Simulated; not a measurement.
# Ga3Sr4Sn4, PBE: a self-consistent calculation at fixed positions

Program: an electronic-structure code (development build), plane waves with its own PAW datasets. The cell is a crystal's, with a point defect. It was generated, and needn't be a real material.

## Input

Lengths are in Å, energies in eV and positions fractional. Keys for the starting density, mixing and convergence are left out.

```yaml
crystal:
  lattice:
    - [4.366437, 0.050916, -0.118145]
    - [-2.139123, 3.939007, 0.079099]
    - [-0.484416, 0.094813, 18.388578]
  atoms:
    - { symbol: Ga, position: [0.385554, 0.703108, 0.167865] }
    - { symbol: Ga, position: [0.645762, 0.315001, 0.671379] }
    - { symbol: Ga, position: [0.306929, 0.617754, 0.340865] }
    - { symbol: Sr, position: [0.054893, 0.00014, 0.010071] }
    - { symbol: Sr, position: [0.007998, 0.004527, 0.507133] }
    - { symbol: Sn, position: [0.30071, 0.620295, 0.618888] }
    - { symbol: Sn, position: [0.694509, 0.353115, 0.109068] }
    - { symbol: Sn, position: [0.340354, 0.655874, 0.868791] }
    - { symbol: Sn, position: [0.700409, 0.388559, 0.383836] }
    - { symbol: Sr, position: [0.971945, 0.991722, 0.247176] }
    - { symbol: Sr, position: [0.945548, 0.987956, 0.753234] }
kpoints:
  mp_grid: { grid: [5, 5, 1], shift: [0.0, 0.0, 0.5] }
magnetization:
  spin_polarized: false
scf:
  occupations: { method: fermi_dirac }
  lower_state_search: "off"
hamiltonian:
  pseudopotentials: { kind: paw }
  xc: pbe
basis:
  ecutwfc: 420
```

## Result

- Free energy: -49626.0256 eV per cell, -4511.4569 eV per atom (its zero depends on the PAW datasets)
- Energy extrapolated to zero smearing: -49625.9315 eV per cell
- Valence electrons: 135
- k-points at the start of the run: 13
- Spin: not polarised

Electrons near each atom are the smooth valence density's integral over a sphere (radii in Å: Ga 1.40, Sr 1.40, Sn 1.40). The spheres may overlap, only waves up to 11 Å⁻¹ are summed, and the values aren't ionic charges.

| Atom | Electrons |
|---|---|
| Ga 1 | 12.08 |
| Ga 2 | 12.11 |
| Ga 3 | 12.16 |
| Sr 4 | 8.04 |
| Sr 5 | 8.03 |
| Sn 6 | 12.39 |
| Sn 7 | 12.38 |
| Sn 8 | 12.14 |
| Sn 9 | 12.46 |
| Sr 10 | 8.22 |
| Sr 11 | 8.15 |

Long-wave Fourier components of the smooth valence density, as its integral over the cell times exp(-iG·r), in electrons:

| h k l | d, Å | Re | Im |
|---|---|---|---|
| 0 0 1 | 18.368 | -6.68 | -9.26 |
| 0 0 2 | 9.184 | -14.5 | -11.4 |
| 0 0 3 | 6.123 | 9.96 | -6.37 |
| 0 0 4 | 4.592 | -31.6 | 3.25 |
| 0 1 0 | 3.963 | -17.2 | 8.68 |
| 0 1 1 | 3.883 | 10.1 | 10.1 |
| 0 1 -1 | 3.865 | 4.56 | -0.17 |
| 1 0 0 | 3.859 | -9.49 | -6.42 |
| 1 0 -1 | 3.809 | -3.05 | -4.21 |
| 1 -1 0 | 3.784 | -7.32 | 10.5 |
| 1 0 1 | 3.745 | 1.48 | -0.11 |
| 1 -1 -1 | 3.745 | 2.04 | -0.51 |
| 0 0 5 | 3.674 | -1.02 | 3.87 |
| 1 -1 1 | 3.669 | 0.67 | 4.13 |

This state isn't known to be the ground state.
